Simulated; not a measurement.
# Bi2O4Br2Sr2, PBE: a self-consistent calculation at fixed positions

Program: an electronic-structure code (development build), plane waves with its own PAW datasets. The cell is strained, with displaced atoms. It was generated, and needn't be a real material.

## Input

Lengths are in Å, energies in eV and positions fractional. Keys for the starting density, mixing and convergence are left out.

```yaml
crystal:
  lattice:
    - [5.708967, -0.190334, 0.180376]
    - [3.066093, -6.523986, -0.015933]
    - [-0.176574, -0.093439, -5.45648]
  atoms:
    - { symbol: Bi, position: [0.076471, 0.815045, 0.733344] }
    - { symbol: Bi, position: [0.906085, 0.161133, 0.251348] }
    - { symbol: O, position: [0.243593, 0.011221, 0.994518] }
    - { symbol: O, position: [0.756705, 0.990859, 0.510243] }
    - { symbol: O, position: [0.735624, 0.018412, 0.008125] }
    - { symbol: O, position: [0.220333, 0.991099, 0.522405] }
    - { symbol: Br, position: [0.737563, 0.515989, 0.77266] }
    - { symbol: Br, position: [0.254347, 0.473924, 0.227781] }
    - { symbol: Sr, position: [0.408673, 0.213632, 0.755373] }
    - { symbol: Sr, position: [0.596313, 0.812113, 0.252107] }
kpoints:
  mp_grid: { grid: [4, 3, 4], shift: [0.5, 0.5, 0.5] }
magnetization:
  spin_polarized: false
scf:
  occupations: { method: fermi_dirac }
  lower_state_search: "off"
hamiltonian:
  pseudopotentials: { kind: paw }
  xc: pbe
basis:
  ecutwfc: 420
```

## Result

- Free energy: -39725.4893 eV per cell, -3972.5489 eV per atom (its zero depends on the PAW datasets)
- Energy extrapolated to zero smearing: -39725.4893 eV per cell
- Valence electrons: 88
- k-points at the start of the run: 24
- Spin: not polarised

Electrons near each atom are the smooth valence density's integral over a sphere (radii in Å: Bi 1.40, O 0.95, Br 1.40, Sr 1.40). The spheres may overlap, only waves up to 11 Å⁻¹ are summed, and the values aren't ionic charges.

| Atom | Electrons |
|---|---|
| Bi 1 | 12.86 |
| Bi 2 | 12.85 |
| O 3 | 5.63 |
| O 4 | 5.78 |
| O 5 | 5.73 |
| O 6 | 5.70 |
| Br 7 | 6.11 |
| Br 8 | 6.12 |
| Sr 9 | 8.23 |
| Sr 10 | 8.22 |

Long-wave Fourier components of the smooth valence density, as the integral over the cell of the density times exp(-iG·r), in electrons:

| h k l | d, Å | Re | Im |
|---|---|---|---|
| 0 1 0 | 6.415 | 28.0 | -0.34 |
| 0 0 1 | 5.446 | 0.49 | 0.99 |
| 1 1 0 | 5.338 | 8.55 | 3.72 |
| 1 0 0 | 5.076 | 8.02 | 1.30 |
| 0 1 1 | 4.229 | -8.97 | -4.25 |
| 0 1 -1 | 4.078 | 5.56 | -1.39 |
| 1 1 -1 | 3.903 | 6.37 | -0.60 |
| 1 0 -1 | 3.856 | -11.7 | -0.28 |
| 1 1 1 | 3.727 | -10.6 | -0.64 |
| 1 0 1 | 3.585 | 6.55 | 0.44 |
| 1 2 0 | 3.536 | 5.33 | -0.71 |
| 1 -1 0 | 3.312 | 3.67 | 0.21 |
| 0 2 0 | 3.208 | 7.30 | -0.38 |
| 1 2 -1 | 2.980 | 28.2 | 1.27 |

This state isn't known to be the ground state.
